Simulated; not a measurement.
# Se2Ta, a composed functional: a self-consistent calculation at fixed positions

Program: an electronic-structure code (development build), plane waves with its own PAW datasets. The cell is strained, with displaced atoms. It was generated, and needn't be a real material.

## Input

Lengths are in Å, energies in eV and positions fractional. Keys for the starting density, mixing and convergence are left out.

```yaml
crystal:
  lattice:
    - [3.43432, 0.082111, 0.05519]
    - [-1.64605, 2.825544, -0.01615]
    - [0.055416, -1.886441, 5.971059]
  atoms:
    - { symbol: Se, position: [0.306685, 0.56276, 0.772461] }
    - { symbol: Se, position: [0.784439, 0.538881, 0.254915] }
    - { symbol: Ta, position: [0.964081, 0.040827, 0.994519] }
kpoints:
  mp_grid: { grid: [4, 4, 2], shift: [0, 0, 0] }
magnetization:
  spin_polarized: false
scf:
  occupations: { method: methfessel_paxton, width: 0.0464 }
hamiltonian:
  pseudopotentials: { kind: paw }
  xc:
    exchange: pbe
    correlation: pbe
    exx: { coeff: 0.171, omega: 0.301 }
basis:
  ecutwfc: 420
```

## Result

The hybrid ran on the mesh above. Its free energy and density were then corrected to a 6×7×3 mesh, by adding the change that a PBE run showed between the two meshes.

- Free energy: -20873.2369 eV per cell, -6957.7456 eV per atom (its zero depends on the PAW datasets)
- Valence electrons: 45
- k-points at the start of the run: 20
- Spin: not polarised

Electrons near each atom are the smooth valence density's integral over a sphere (radii in Å: Se 1.40, Ta 1.40). The spheres may overlap, only waves up to 11 Å⁻¹ are summed, and the values aren't ionic charges.

| Atom | Electrons |
|---|---|
| Se 1 | 15.67 |
| Se 2 | 15.43 |
| Ta 3 | 11.89 |

Long-wave Fourier components of the smooth valence density, as its integral over the cell times exp(-iG·r), in electrons:

| h k l | d, Å | Re | Im |
|---|---|---|---|
| 0 0 1 | 5.976 | 12.2 | 0.22 |
| 0 0 2 | 2.988 | -14.8 | 4.16 |
| 1 0 0 | 2.982 | 4.94 | 1.95 |
| 1 -1 0 | 2.834 | 5.32 | 2.91 |
| 0 1 -1 | 2.825 | 6.27 | -1.85 |
| 1 0 -1 | 2.824 | -14.6 | 5.38 |
| 1 -1 1 | 2.763 | -15.4 | 4.08 |
| 0 1 0 | 2.734 | -13.7 | 4.93 |
| 1 0 1 | 2.536 | 23.0 | -5.61 |
| 0 1 -2 | 2.406 | 22.9 | -4.25 |
| 1 -1 -1 | 2.398 | 22.5 | 4.26 |
| 1 -1 2 | 2.273 | 1.85 | 2.62 |
| 1 0 -2 | 2.268 | 3.53 | 0.85 |
| 0 1 1 | 2.245 | 2.04 | -0.04 |

This state isn't known to be the ground state.
